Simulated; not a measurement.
# Cl4PdK2, PBE: a self-consistent calculation at fixed positions

Program: an electronic-structure code (development build), plane waves with its own PAW datasets. The cell is a known structure type with other elements put in, then strained and with its atoms displaced. It was generated, and needn't be a real material.

## Input

Lengths are in Å, energies in eV and positions fractional. Keys for the starting density, mixing and convergence are left out.

```yaml
crystal:
  lattice:
    - [7.376415, -2.8e-05, 0.000594]
    - [-2.8e-05, 7.352866, 0.002389]
    - [0.000345, 0.00139, 4.271298]
  atoms:
    - { symbol: Cl, position: [0.219278, 0.239567, 0.986726] }
    - { symbol: Cl, position: [0.773955, 0.248994, 0.945434] }
    - { symbol: Cl, position: [0.768989, 0.765748, 0.971019] }
    - { symbol: Cl, position: [0.252897, 0.769411, 0.994623] }
    - { symbol: Pd, position: [0.00142, 0.998129, 0.038592] }
    - { symbol: K, position: [0.498742, 0.01111, 0.483865] }
    - { symbol: K, position: [0.99514, 0.483031, 0.506582] }
kpoints:
  mp_grid: { grid: [3, 3, 4], shift: [0.0, 0.5, 0.0] }
magnetization:
  spin_polarized: false
scf:
  occupations: { method: fermi_dirac }
  lower_state_search: "off"
hamiltonian:
  pseudopotentials: { kind: paw }
  xc: pbe
basis:
  ecutwfc: 420
```

## Result

- Free energy: -14375.6262 eV per cell, -2053.6609 eV per atom (its zero depends on the PAW datasets)
- Energy extrapolated to zero smearing: -14375.6228 eV per cell
- Valence electrons: 64
- k-points at the start of the run: 19
- Spin: not polarised

Electrons near each atom are the smooth valence density's integral over a sphere (radii in Å: Cl 1.28, Pd 1.40, K 1.40). The spheres may overlap, only waves up to 11 Å⁻¹ are summed, and the values aren't ionic charges.

| Atom | Electrons |
|---|---|
| Cl 1 | 6.19 |
| Cl 2 | 6.16 |
| Cl 3 | 6.17 |
| Cl 4 | 6.15 |
| Pd 5 | 17.04 |
| K 6 | 7.79 |
| K 7 | 7.81 |

Long-wave Fourier components of the smooth valence density, as its integral over the cell times exp(-iG·r), in electrons:

| h k l | d, Å | Re | Im |
|---|---|---|---|
| 1 0 0 | 7.376 | 19.4 | 0.03 |
| 0 1 0 | 7.353 | 18.4 | -1.23 |
| 1 -1 0 | 5.208 | 1.26 | 0.58 |
| 1 1 0 | 5.207 | 1.48 | -2.32 |
| 0 0 1 | 4.271 | 20.7 | -0.60 |
| 1 0 1 | 3.697 | 12.9 | -2.45 |
| 1 0 -1 | 3.696 | 16.5 | 1.34 |
| 0 1 1 | 3.694 | 15.1 | -2.51 |
| 0 1 -1 | 3.692 | 13.2 | 5.16 |
| 2 0 0 | 3.688 | 7.79 | 1.09 |
| 0 2 0 | 3.676 | 7.20 | 2.07 |
| 1 1 1 | 3.303 | 23.0 | -3.02 |
| 1 -1 -1 | 3.303 | 23.3 | 3.40 |
| 1 -1 1 | 3.302 | 22.6 | -2.74 |

This state isn't known to be the ground state.
